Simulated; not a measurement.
# SiGe, a composed functional: a self-consistent calculation at fixed positions

Program: an electronic-structure code (development build), plane waves with its own PAW datasets. The cell is a known structure type with other elements put in, at an estimated volume. It was generated, and needn't be a real material.

## Input

Lengths are in Å, energies in eV and positions fractional. Keys for the starting density, mixing and convergence are left out.

```yaml
crystal:
  lattice:
    - [0.0, 2.528058, 2.528058]
    - [2.528058, 0.0, 2.528058]
    - [2.528058, 2.528058, 0.0]
  atoms:
    - { symbol: Si, position: [0.0, 0.0, 0.0] }
    - { symbol: Ge, position: [0.25, 0.25, 0.25] }
kpoints:
  mp_grid: { grid: [4, 4, 4], shift: [0, 0, 0] }
magnetization:
  spin_polarized: false
scf:
  occupations: { method: fermi_dirac, width: 0.0236 }
hamiltonian:
  pseudopotentials: { kind: paw }
  xc:
    exchange: pbe
    correlation: pbe
    exx: { coeff: 0.494, omega: 0.325 }
basis:
  ecutwfc: 420
```

## Result

The hybrid ran on the mesh above. Its free energy and density were then corrected to a 6×6×6 mesh, by adding the change that a PBE run showed between the two meshes.

- Free energy: -4932.4064 eV per cell, -2466.2032 eV per atom (its zero depends on the PAW datasets)
- Valence electrons: 18
- k-points at the start of the run: 8
- Spin: not polarised

Electrons near each atom are the smooth valence density's integral over a sphere (radii in Å: Si 1.40, Ge 1.40). The spheres may overlap, only waves up to 11 Å⁻¹ are summed, and the values aren't ionic charges.

| Atom | Electrons |
|---|---|
| Si 1 | 4.19 |
| Ge 2 | 13.90 |

Long-wave Fourier components of the smooth valence density, as the integral over the cell of the density times exp(-iG·r), in electrons:

| h k l | d, Å | Re | Im |
|---|---|---|---|
| 0 0 1 | 2.919 | 1.07 | -9.66 |
| 0 1 0 | 2.919 | 1.07 | -9.66 |
| 1 0 0 | 2.919 | 1.07 | -9.66 |
| 1 1 1 | 2.919 | 1.07 | 9.66 |
| 0 1 1 | 2.528 | -8.14 | 0.00 |
| 1 0 1 | 2.528 | -8.14 | 0.00 |
| 1 1 0 | 2.528 | -8.14 | 0.00 |
| 0 1 -1 | 1.788 | 6.49 | 0.00 |
| 1 0 -1 | 1.788 | 6.49 | 0.00 |
| 1 1 2 | 1.788 | 6.49 | 0.00 |
| 1 2 1 | 1.788 | 6.49 | 0.00 |
| 1 -1 0 | 1.788 | 6.49 | 0.00 |
| 2 1 1 | 1.788 | 6.49 | 0.00 |
| 0 1 2 | 1.524 | -0.27 | 5.61 |

This state isn't known to be the ground state.
